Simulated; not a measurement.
# NiC3O3, PBE: a self-consistent calculation at fixed positions

Program: an electronic-structure code (development build), plane waves with its own PAW datasets. The system is an isolated atom, molecule or cluster in a periodic box.

## Input

Lengths are in Å, energies in eV and positions fractional. Keys for the starting density, mixing and convergence are left out.

```yaml
crystal:
  lattice:
    - [14.16205, 0.0, 0.0]
    - [0.0, 14.16205, 0.0]
    - [0.0, 0.0, 14.16205]
  atoms:
    - { symbol: Ni, position: [0.5, 0.5, 0.5] }
    - { symbol: C, position: [0.641897875, 0.5, 0.5] }
    - { symbol: O, position: [0.723100806, 0.5, 0.5] }
    - { symbol: C, position: [0.429051063, 0.622887164, 0.5] }
    - { symbol: O, position: [0.388449597, 0.693210966, 0.5] }
    - { symbol: C, position: [0.429051063, 0.377112836, 0.5] }
    - { symbol: O, position: [0.388449597, 0.306789034, 0.5] }
kpoints:
  mp_grid: { grid: [1, 1, 1], shift: [0.0, 0.0, 0.0] }
magnetization:
  spin_polarized: false
scf:
  occupations: { method: fermi_dirac, width: 0.0474 }
  lower_state_search: "off"
hamiltonian:
  pseudopotentials: { kind: paw }
  xc: pbe
basis:
  ecutwfc: 420
```

## Result

- Free energy: -8290.4068 eV per cell, -1184.3438 eV per atom (its zero depends on the PAW datasets)
- Energy extrapolated to zero smearing: -8290.4068 eV per cell
- Valence electrons: 48
- k-points at the start of the run: 1
- Spin: not polarised

Electrons near each atom are the smooth valence density's integral over a sphere (radii in Å: Ni 1.38, C 1.06, O 0.95). The spheres may overlap, only waves up to 11 Å⁻¹ are summed, and the values aren't ionic charges.

| Atom | Electrons |
|---|---|
| Ni 1 | 17.69 |
| C 2 | 4.73 |
| O 3 | 5.96 |
| C 4 | 4.73 |
| O 5 | 5.96 |
| C 6 | 4.73 |
| O 7 | 5.96 |

Long-wave Fourier components of the smooth valence density, as its integral over the cell times exp(-iG·r), in electrons:

| h k l | d, Å | Re | Im |
|---|---|---|---|
| 0 0 1 | 14.162 | -47.1 | 0.00 |
| 0 1 0 | 14.162 | -37.2 | 0.00 |
| 1 0 0 | 14.162 | -37.1 | -2.14 |
| 0 1 1 | 10.014 | 36.5 | 0.00 |
| 0 1 -1 | 10.014 | 36.5 | 0.00 |
| 1 0 1 | 10.014 | 36.5 | 2.10 |
| 1 0 -1 | 10.014 | 36.5 | 2.10 |
| 1 1 0 | 10.014 | 28.7 | -3.75 |
| 1 -1 0 | 10.014 | 28.7 | -3.75 |
| 1 1 1 | 8.177 | -28.2 | 3.68 |
| 1 1 -1 | 8.177 | -28.2 | 3.68 |
| 1 -1 1 | 8.177 | -28.2 | 3.68 |
| 1 -1 -1 | 8.177 | -28.2 | 3.68 |
| 0 0 2 | 7.081 | 44.6 | 0.00 |

This state isn't known to be the ground state.
